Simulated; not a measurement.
# BaAg2Br2, r2SCAN: a self-consistent calculation at fixed positions

Program: an electronic-structure code (development build), plane waves with its own PAW datasets. The cell is a known structure type with other elements put in, at an estimated volume. It was generated, and needn't be a real material.

## Input

Lengths are in Å, energies in eV and positions fractional. Keys for the starting density, mixing and convergence are left out.

```yaml
crystal:
  lattice:
    - [0.0, 4.837962, 0.0]
    - [4.837962, 0.0, 0.0]
    - [2.418981, 2.418981, -5.71158]
  atoms:
    - { symbol: Ba, position: [0.0, 0.0, 0.0] }
    - { symbol: Ag, position: [0.75, 0.25, 0.5] }
    - { symbol: Ag, position: [0.25, 0.75, 0.5] }
    - { symbol: Br, position: [0.3842, 0.3842, 0.2316] }
    - { symbol: Br, position: [0.6158, 0.6158, 0.7684] }
kpoints:
  mp_grid: { grid: [4, 4, 3], shift: [0.5, 0.5, 0.5] }
magnetization:
  spin_polarized: false
scf:
  occupations: { method: gaussian, width: 0.0437 }
  lower_state_search: "off"
hamiltonian:
  pseudopotentials: { kind: paw }
  xc: r2scan
basis:
  ecutwfc: 500
```

## Result

- Free energy: -26759.5329 eV per cell, -5351.9066 eV per atom (its zero depends on the PAW datasets)
- Energy extrapolated to zero smearing: -26759.5311 eV per cell
- Valence electrons: 62
- k-points at the start of the run: 16
- Spin: not polarised

Electrons near each atom are the smooth valence density's integral over a sphere (radii in Å: Ba 1.40, Ag 1.40, Br 1.40). The spheres may overlap, only waves up to 11 Å⁻¹ are summed, and the values aren't ionic charges.

| Atom | Electrons |
|---|---|
| Ba 1 | 7.33 |
| Ag 2 | 17.96 |
| Ag 3 | 17.96 |
| Br 4 | 6.17 |
| Br 5 | 6.17 |

Long-wave Fourier components of the smooth valence density, as its integral over the cell times exp(-iG·r), in electrons:

| h k l | d, Å | Re | Im |
|---|---|---|---|
| 0 0 1 | 5.712 | -25.4 | 0.00 |
| 0 1 0 | 4.455 | -1.29 | 0.00 |
| 0 1 1 | 4.455 | -1.29 | 0.00 |
| 1 0 0 | 4.455 | -1.29 | 0.00 |
| 1 0 1 | 4.455 | -1.29 | 0.00 |
| 1 1 1 | 3.421 | -16.3 | 0.00 |
| 1 -1 0 | 3.421 | -16.3 | 0.00 |
| 0 1 2 | 2.992 | 6.65 | 0.00 |
| 0 1 -1 | 2.992 | 6.65 | 0.00 |
| 1 0 2 | 2.992 | 6.65 | 0.00 |
| 1 0 -1 | 2.992 | 6.65 | 0.00 |
| 1 1 0 | 2.935 | 28.8 | 0.00 |
| 1 1 2 | 2.935 | 28.8 | 0.00 |
| 1 -1 1 | 2.935 | 28.8 | 0.00 |

This state isn't known to be the ground state.
